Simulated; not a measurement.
# Ru2Si2Lu, PBE: a self-consistent calculation at fixed positions

Program: an electronic-structure code (development build), plane waves with its own PAW datasets. The cell is a known structure type with other elements put in, at an estimated volume. It was generated, and needn't be a real material.

## Input

Lengths are in Å, energies in eV and positions fractional. Keys for the starting density, mixing and convergence are left out.

```yaml
crystal:
  lattice:
    - [0.0, 4.054842, 0.0]
    - [4.054842, 0.0, 0.0]
    - [2.027421, 2.027421, -4.873709]
  atoms:
    - { symbol: Ru, position: [0.75, 0.25, 0.5] }
    - { symbol: Ru, position: [0.25, 0.75, 0.5] }
    - { symbol: Si, position: [0.375, 0.375, 0.25] }
    - { symbol: Si, position: [0.625, 0.625, 0.75] }
    - { symbol: Lu, position: [0.0, 0.0, 0.0] }
kpoints:
  mp_grid: { grid: [5, 5, 4], shift: [0.5, 0.5, 0.5] }
magnetization:
  spin_polarized: false
scf:
  occupations: { method: fermi_dirac }
  lower_state_search: "off"
hamiltonian:
  pseudopotentials: { kind: paw }
  xc: pbe
basis:
  ecutwfc: 420
```

## Result

- Free energy: -27765.6562 eV per cell, -5553.1312 eV per atom (its zero depends on the PAW datasets)
- Energy extrapolated to zero smearing: -27765.6072 eV per cell
- Valence electrons: 65
- k-points at the start of the run: 30
- Spin: not polarised

Electrons near each atom are the smooth valence density's integral over a sphere (radii in Å: Ru 1.40, Si 1.40, Lu 1.40). The spheres may overlap, only waves up to 11 Å⁻¹ are summed, and the values aren't ionic charges.

| Atom | Electrons |
|---|---|
| Ru 1 | 15.54 |
| Ru 2 | 15.54 |
| Si 3 | 4.09 |
| Si 4 | 4.09 |
| Lu 5 | 22.82 |

Long-wave Fourier components of the smooth valence density, as its integral over the cell times exp(-iG·r), in electrons:

| h k l | d, Å | Re | Im |
|---|---|---|---|
| 0 0 1 | 4.874 | -5.11 | 0.00 |
| 0 1 0 | 3.744 | 16.7 | 0.00 |
| 0 1 1 | 3.744 | 16.7 | 0.00 |
| 1 0 0 | 3.744 | 16.7 | 0.00 |
| 1 0 1 | 3.744 | 16.7 | 0.00 |
| 1 1 1 | 2.867 | 0.05 | 0.00 |
| 1 -1 0 | 2.867 | 0.06 | 0.00 |
| 0 1 2 | 2.535 | 16.2 | 0.00 |
| 0 1 -1 | 2.535 | 16.2 | 0.00 |
| 1 0 2 | 2.535 | 16.2 | 0.00 |
| 1 0 -1 | 2.535 | 16.2 | 0.00 |
| 1 1 0 | 2.471 | 30.7 | 0.00 |
| 1 1 2 | 2.471 | 30.7 | 0.00 |
| 1 -1 1 | 2.471 | 30.7 | 0.00 |

This state isn't known to be the ground state.
